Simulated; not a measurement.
# VNi3F4, PBEsol with spin-orbit coupling: a self-consistent calculation at fixed positions

Program: an electronic-structure code (development build), plane waves with its own PAW datasets. The cell is a known structure type with other elements put in, at an estimated volume. It was generated, and needn't be a real material.

## Input

Lengths are in Å, energies in eV and positions fractional. Keys for the starting density, mixing and convergence are left out.

```yaml
crystal:
  lattice:
    - [4.692055, 0.0, 0.0]
    - [0.0, 4.692055, 0.0]
    - [0.0, 0.0, 4.692055]
  atoms:
    - { symbol: V, position: [0.0, 0.0, 0.0], spin: 2, spin_axis: [0.0, 0.0, 1.0] }
    - { symbol: Ni, position: [0.5, 0.0, 0.0], spin: 2, spin_axis: [0.0, 0.0, 1.0] }
    - { symbol: Ni, position: [0.0, 0.5, 0.0], spin: 2, spin_axis: [0.0, 0.0, 1.0] }
    - { symbol: Ni, position: [0.0, 0.0, 0.5], spin: 2, spin_axis: [0.0, 0.0, 1.0] }
    - { symbol: F, position: [0.235, 0.235, 0.235] }
    - { symbol: F, position: [0.235, 0.765, 0.765] }
    - { symbol: F, position: [0.765, 0.765, 0.235] }
    - { symbol: F, position: [0.765, 0.235, 0.765] }
kpoints:
  mp_grid: { grid: [4, 4, 4], shift: [0.5, 0.5, 0.5] }
magnetization:
  noncollinear: true
  spin_orbit: true
scf:
  occupations: { method: fermi_dirac, width: 0.0275 }
hamiltonian:
  pseudopotentials: { kind: paw_fr }
  xc: pbesol
basis:
  ecutwfc: 420
```

## Result

- Free energy: -23495.3657 eV per cell, -2936.9207 eV per atom (its zero depends on the PAW datasets)
- Energy extrapolated to zero smearing: -23495.3650 eV per cell
- Valence electrons: 95
- k-points at the start of the run: 8
- Spin: spinor wavefunctions, with every site's spin moment under 0.01 μB

Electrons near each atom are the smooth valence density's integral over a sphere (radii in Å: V 1.40, Ni 1.38, F 0.96). The spheres may overlap, only waves up to 11 Å⁻¹ are summed, and the values aren't ionic charges.

| Atom | Electrons |
|---|---|
| V 1 | 13.48 |
| Ni 2 | 17.95 |
| Ni 3 | 17.95 |
| Ni 4 | 17.95 |
| F 5 | 6.76 |
| F 6 | 6.76 |
| F 7 | 6.76 |
| F 8 | 6.76 |

Long-wave Fourier components of the smooth valence density, as its integral over the cell times exp(-iG·r), in electrons:

| h k l | d, Å | Re | Im |
|---|---|---|---|
| 0 0 1 | 4.692 | 28.6 | 0.00 |
| 0 1 0 | 4.692 | 28.6 | 0.00 |
| 1 0 0 | 4.692 | 28.6 | 0.00 |
| 0 1 1 | 3.318 | -5.08 | 0.00 |
| 0 1 -1 | 3.318 | -5.08 | 0.00 |
| 1 0 1 | 3.318 | -5.08 | 0.00 |
| 1 0 -1 | 3.318 | -5.08 | 0.00 |
| 1 1 0 | 3.318 | -5.08 | 0.00 |
| 1 -1 0 | 3.318 | -5.08 | 0.00 |
| 1 1 1 | 2.709 | -31.1 | 19.8 |
| 1 1 -1 | 2.709 | -31.1 | -19.8 |
| 1 -1 1 | 2.709 | -31.1 | -19.8 |
| 1 -1 -1 | 2.709 | -31.1 | 19.8 |
| 0 0 2 | 2.346 | 24.4 | 0.00 |

This state isn't known to be the ground state.
